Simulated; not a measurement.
# Ge4La4, a composed functional: a self-consistent calculation at fixed positions

Program: an electronic-structure code (development build), plane waves with its own PAW datasets. The cell is strained, with displaced atoms. It was generated, and needn't be a real material.

## Input

Lengths are in Å, energies in eV and positions fractional. Keys for the starting density, mixing and convergence are left out.

```yaml
crystal:
  lattice:
    - [4.616186, -0.003434, -0.008458]
    - [2.313277, -6.967986, -0.019027]
    - [0.012514, -0.014501, -6.842851]
  atoms:
    - { symbol: Ge, position: [0.39408, 0.190842, 0.469525] }
    - { symbol: Ge, position: [0.601506, 0.764176, 0.958893] }
    - { symbol: Ge, position: [0.58236, 0.80204, 0.547444] }
    - { symbol: Ge, position: [0.370408, 0.200124, 0.0326] }
    - { symbol: La, position: [0.002261, 0.922872, 0.25968] }
    - { symbol: La, position: [0.925237, 0.124192, 0.749733] }
    - { symbol: La, position: [0.267147, 0.530139, 0.76462] }
    - { symbol: La, position: [0.732591, 0.457678, 0.240931] }
kpoints:
  mp_grid: { grid: [4, 3, 3], shift: [0.5, 0.5, 0.0] }
magnetization:
  spin_polarized: false
scf:
  occupations: { method: fermi_dirac }
  lower_state_search: "off"
hamiltonian:
  pseudopotentials: { kind: paw }
  xc: { exchange: { b88: 0.49, pbe: 0.51 }, correlation: lyp }
basis:
  ecutwfc: 420
```

## Result

- Free energy: -42231.4792 eV per cell, -5278.9349 eV per atom (its zero depends on the PAW datasets)
- Energy extrapolated to zero smearing: -42231.3962 eV per cell
- Valence electrons: 100
- k-points at the start of the run: 18
- Spin: not polarised

Electrons near each atom are the smooth valence density's integral over a sphere (radii in Å: Ge 1.40, La 1.40). The spheres may overlap, only waves up to 11 Å⁻¹ are summed, and the values aren't ionic charges.

| Atom | Electrons |
|---|---|
| Ge 1 | 12.99 |
| Ge 2 | 12.93 |
| Ge 3 | 12.92 |
| Ge 4 | 12.99 |
| La 5 | 8.26 |
| La 6 | 8.30 |
| La 7 | 8.28 |
| La 8 | 8.27 |

Long-wave Fourier components of the smooth valence density, as its integral over the cell times exp(-iG·r), in electrons:

| h k l | d, Å | Re | Im |
|---|---|---|---|
| 0 1 0 | 6.966 | 10.9 | -2.01 |
| 0 0 1 | 6.843 | 0.91 | 2.01 |
| 0 1 1 | 4.892 | -10.5 | -1.22 |
| 0 1 -1 | 4.871 | 0.89 | 1.83 |
| 1 1 0 | 4.384 | -20.5 | -4.32 |
| 1 0 0 | 4.380 | -25.5 | -0.11 |
| 1 1 1 | 3.699 | 0.28 | -2.30 |
| 1 0 1 | 3.693 | 3.49 | -2.64 |
| 1 0 -1 | 3.685 | -1.06 | 2.18 |
| 1 1 -1 | 3.683 | 0.29 | -1.28 |
| 0 2 0 | 3.483 | -23.4 | -5.32 |
| 0 0 2 | 3.421 | 17.8 | -0.06 |
| 1 2 0 | 3.276 | 14.0 | 2.72 |
| 1 -1 0 | 3.272 | 19.6 | 2.22 |

This state isn't known to be the ground state.
